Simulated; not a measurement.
# Mn2Ba2Ge2, a composed functional: a self-consistent calculation at fixed positions

Program: an electronic-structure code (development build), plane waves with its own PAW datasets. The cell matches entry 9008362 of the Crystallography Open Database, at 1.031 times its volume per atom.

## Input

Lengths are in Å, energies in eV and positions fractional. Keys for the starting density, mixing and convergence are left out.

```yaml
crystal:
  lattice:
    - [4.54624523, 0.0, 0.0]
    - [0.0, 4.54624523, 0.0]
    - [0.0, 0.0, 8.00139161]
  atoms:
    - { symbol: Mn, position: [0.0, 0.0, 0.0], spin: 4.5 }
    - { symbol: Mn, position: [0.5, 0.5, 0.0], spin: -4.5 }
    - { symbol: Ba, position: [0.5, 0.0, 0.668] }
    - { symbol: Ba, position: [0.0, 0.5, 0.332] }
    - { symbol: Ge, position: [0.5, 0.0, 0.1905] }
    - { symbol: Ge, position: [0.0, 0.5, 0.8095] }
kpoints:
  mp_grid: { grid: [2, 2, 1], shift: [0, 0, 0] }
magnetization:
  spin_polarized: true
scf:
  occupations: { method: fermi_dirac }
hamiltonian:
  pseudopotentials: { kind: paw }
  xc:
    exchange: pbe
    correlation: pbe
    exx: [{ coeff: 0.276, omega: 0.589 }, { coeff: 0.107 }]
basis:
  ecutwfc: 420
```

## Result

The hybrid ran on the mesh above. Its free energy and density were then corrected to a 4×4×3 mesh, by adding the change that a PBE run showed between the two meshes.

- Free energy: -28299.4442 eV per cell, -4716.5740 eV per atom (its zero depends on the PAW datasets)
- Valence electrons: 78
- k-points at the start of the run: 3
- Spin: collinear
- Total spin moment of the cell: about 0.4 μB

Electrons near each atom are the smooth valence density's integral over a sphere (radii in Å: Mn 1.40, Ba 1.40, Ge 1.40). The spheres may overlap, only waves up to 11 Å⁻¹ are summed, and the values aren't ionic charges. The spin moments are the program's own, from other spheres that don't overlap.

| Atom | Electrons | Spin moment, μB |
|---|---|---|
| Mn 1 | 13.92 | 4.39 |
| Mn 2 | 13.94 | -4.27 |
| Ba 3 | 7.37 | 0.01 |
| Ba 4 | 7.37 | 0.01 |
| Ge 5 | 12.95 | 0.07 |
| Ge 6 | 12.95 | 0.07 |

Long-wave Fourier components of the smooth valence density, as its integral over the cell times exp(-iG·r), in electrons:

| h k l | d, Å | Re | Im |
|---|---|---|---|
| 0 0 1 | 8.001 | 29.7 | 0.00 |
| 0 0 2 | 4.001 | 1.62 | 0.00 |
| 0 1 1 | 3.953 | -0.01 | -12.0 |
| 0 1 -1 | 3.953 | -0.01 | 12.0 |
| 1 0 1 | 3.953 | -0.01 | 12.0 |
| 1 0 -1 | 3.953 | -0.01 | -12.0 |
| 1 1 0 | 3.215 | -6.47 | 0.00 |
| 1 -1 0 | 3.215 | -6.47 | 0.00 |
| 0 1 2 | 3.003 | -0.01 | -19.0 |
| 0 1 -2 | 3.003 | -0.01 | 19.0 |
| 1 0 2 | 3.003 | -0.01 | 19.0 |
| 1 0 -2 | 3.003 | -0.01 | -19.0 |
| 1 1 1 | 2.983 | 16.9 | 0.00 |
| 1 1 -1 | 2.983 | 16.9 | 0.00 |

This state isn't known to be the ground state.
